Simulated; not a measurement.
# Y2O2Br2Bi2Gd2Te2, r2SCAN: a self-consistent calculation at fixed positions

Program: an electronic-structure code (development build), plane waves with its own PAW datasets. The cell is a stack of two films. It was generated, and needn't be a real material.

## Input

Lengths are in Å, energies in eV and positions fractional. Keys for the starting density, mixing and convergence are left out.

```yaml
crystal:
  lattice:
    - [3.850111, -0.003542, -0.037371]
    - [0.003542, -4.139986, -0.022407]
    - [-0.148312, 0.088924, 16.629516]
  atoms:
    - { symbol: "Y", position: [0.73287, 0.383969, 0.254319] }
    - { symbol: "Y", position: [0.222294, 0.882133, 0.123251] }
    - { symbol: O, position: [0.211884, 0.331047, 0.185436] }
    - { symbol: O, position: [0.696441, 0.858089, 0.188581] }
    - { symbol: Br, position: [0.702996, 0.368542, 0.051006] }
    - { symbol: Br, position: [0.213831, 0.841998, 0.316273] }
    - { symbol: Bi, position: [0.784055, 0.338693, 0.484799] }
    - { symbol: Bi, position: [0.272108, 0.861124, 0.480401] }
    - { symbol: Gd, position: [0.298004, 0.356221, 0.644781] }
    - { symbol: Gd, position: [0.828637, 0.836802, 0.909109] }
    - { symbol: Te, position: [0.296947, 0.386837, 0.86257] }
    - { symbol: Te, position: [0.800898, 0.873824, 0.713263] }
kpoints:
  mp_grid: { grid: [5, 4, 1], shift: [0.0, 0.0, 0.5] }
magnetization:
  spin_polarized: false
scf:
  occupations: { method: fermi_dirac }
  lower_state_search: standard
hamiltonian:
  pseudopotentials: { kind: paw }
  xc: r2scan
basis:
  ecutwfc: 500
```

## Result

- Free energy: -71945.3762 eV per cell, -5995.4480 eV per atom (its zero depends on the PAW datasets)
- Energy extrapolated to zero smearing: -71945.2188 eV per cell
- Valence electrons: 146
- k-points at the start of the run: 11
- Spin: not polarised

Electrons near each atom are the smooth valence density's integral over a sphere (radii in Å: Y 1.40, O 0.95, Br 1.40, Bi 1.40, Gd 1.40, Te 1.40). The spheres may overlap, only waves up to 11 Å⁻¹ are summed, and the values aren't ionic charges.

| Atom | Electrons |
|---|---|
| Y 1 | 8.93 |
| Y 2 | 9.07 |
| O 3 | 5.81 |
| O 4 | 5.80 |
| Br 5 | 6.24 |
| Br 6 | 6.32 |
| Bi 7 | 13.19 |
| Bi 8 | 13.14 |
| Gd 9 | 15.89 |
| Gd 10 | 16.00 |
| Te 11 | 14.40 |
| Te 12 | 14.31 |

Long-wave Fourier components of the smooth valence density, as its integral over the cell times exp(-iG·r), in electrons:

| h k l | d, Å | Re | Im |
|---|---|---|---|
| 0 0 1 | 16.627 | -2.89 | 10.0 |
| 0 0 2 | 8.313 | -3.13 | -3.64 |
| 0 0 3 | 5.542 | -21.8 | 13.5 |
| 0 0 4 | 4.157 | -4.95 | 32.1 |
| 0 1 0 | 4.140 | -0.76 | 0.74 |
| 0 1 -1 | 4.027 | 1.57 | 10.3 |
| 0 1 1 | 4.007 | 2.35 | 6.13 |
| 1 0 0 | 3.850 | 2.95 | -1.26 |
| 1 0 -1 | 3.766 | 2.29 | 6.29 |
| 1 0 1 | 3.735 | 3.19 | 8.42 |
| 0 1 -2 | 3.722 | 9.01 | 0.21 |
| 0 1 2 | 3.690 | -8.09 | -0.60 |
| 1 0 -2 | 3.518 | 8.10 | -5.85 |
| 1 0 2 | 3.469 | -6.16 | 3.07 |

This state isn't known to be the ground state.
